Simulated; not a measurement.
# Se8Tb4Rb4, r2SCAN: a self-consistent calculation at fixed positions

Program: an electronic-structure code (development build), plane waves with its own PAW datasets. The cell is a known structure type with other elements put in, then strained and with its atoms displaced. It was generated, and needn't be a real material.

## Input

Lengths are in Å, energies in eV and positions fractional. Keys for the starting density, mixing and convergence are left out.

```yaml
crystal:
  lattice:
    - [8.687724, -0.016954, 0.05553]
    - [-2.122759, 1.27756, 7.695169]
    - [4.358544, -7.08074, -0.060379]
  atoms:
    - { symbol: Se, position: [0.114764, 0.720435, 0.160163] }
    - { symbol: Se, position: [0.131494, 0.716946, 0.616554] }
    - { symbol: Se, position: [0.588305, 0.705442, 0.122347] }
    - { symbol: Se, position: [0.603699, 0.709591, 0.618861] }
    - { symbol: Se, position: [0.377042, 0.300459, 0.365172] }
    - { symbol: Se, position: [0.383765, 0.316134, 0.890016] }
    - { symbol: Se, position: [0.882814, 0.289041, 0.406422] }
    - { symbol: Se, position: [0.901935, 0.287192, 0.863284] }
    - { symbol: Tb, position: [0.224059, 0.461031, 0.243156], spin: 6.0 }
    - { symbol: Tb, position: [0.239245, 0.493672, 0.757761], spin: -6.0 }
    - { symbol: Tb, position: [0.747713, 0.503912, 0.261705], spin: 6.0 }
    - { symbol: Tb, position: [0.771606, 0.506808, 0.75082], spin: -6.0 }
    - { symbol: Rb, position: [0.021802, 0.999492, 0.997517] }
    - { symbol: Rb, position: [0.989426, 0.975995, 0.48011] }
    - { symbol: Rb, position: [0.496711, 0.001602, 0.03019] }
    - { symbol: Rb, position: [0.481331, 0.006604, 0.540954] }
kpoints:
  mp_grid: { grid: [3, 3, 3], shift: [0.5, 0.0, 0.0] }
magnetization:
  spin_polarized: true
scf:
  occupations: { method: fermi_dirac, width: 0.0418 }
hamiltonian:
  pseudopotentials: { kind: paw }
  xc: r2scan
basis:
  ecutwfc: 500
```

## Result

- Free energy: -96794.6141 eV per cell, -6049.6634 eV per atom (its zero depends on the PAW datasets)
- Energy extrapolated to zero smearing: -96794.6139 eV per cell
- Valence electrons: 240
- k-points at the start of the run: 14
- Spin: collinear

Electrons near each atom are the smooth valence density's integral over a sphere (radii in Å: Se 1.40, Tb 1.40, Rb 1.40). The spheres may overlap, only waves up to 11 Å⁻¹ are summed, and the values aren't ionic charges. The spin moments are the program's own, from other spheres that don't overlap.

| Atom | Electrons | Spin moment, μB |
|---|---|---|
| Se 1 | 15.18 | 0.00 |
| Se 2 | 15.13 | 0.01 |
| Se 3 | 15.10 | 0.00 |
| Se 4 | 15.15 | 0.00 |
| Se 5 | 15.18 | 0.00 |
| Se 6 | 15.27 | 0.00 |
| Se 7 | 15.23 | -0.01 |
| Se 8 | 15.15 | 0.01 |
| Tb 9 | 16.79 | 5.92 |
| Tb 10 | 16.60 | -5.94 |
| Tb 11 | 16.56 | 5.93 |
| Tb 12 | 16.62 | -5.93 |
| Rb 13 | 7.49 | 0.00 |
| Rb 14 | 7.56 | 0.00 |
| Rb 15 | 7.52 | 0.00 |
| Rb 16 | 7.50 | 0.00 |

Long-wave Fourier components of the smooth valence density, as its integral over the cell times exp(-iG·r), in electrons:

| h k l | d, Å | Re | Im |
|---|---|---|---|
| 0 1 0 | 7.692 | -69.0 | -1.52 |
| 1 0 0 | 7.323 | 4.09 | -7.21 |
| 1 0 1 | 7.057 | -8.24 | -3.32 |
| 0 0 1 | 6.963 | -3.83 | -1.83 |
| 1 -1 1 | 6.244 | 1.18 | -2.73 |
| 1 -1 0 | 5.701 | 1.43 | 4.43 |
| 0 1 -1 | 5.681 | -0.71 | -1.70 |
| 1 1 0 | 4.979 | -3.45 | -3.40 |
| 0 1 1 | 4.763 | 0.08 | -3.67 |
| 1 1 1 | 4.550 | 2.13 | 3.22 |
| 2 0 1 | 4.195 | -3.62 | -2.47 |
| 2 -1 1 | 4.166 | 1.72 | -3.83 |
| 1 0 -1 | 4.136 | -0.88 | -5.85 |
| 1 -1 2 | 4.023 | 3.94 | 12.9 |

This state isn't known to be the ground state. An open f shell has many self-consistent states, and a run often ends in a higher one.
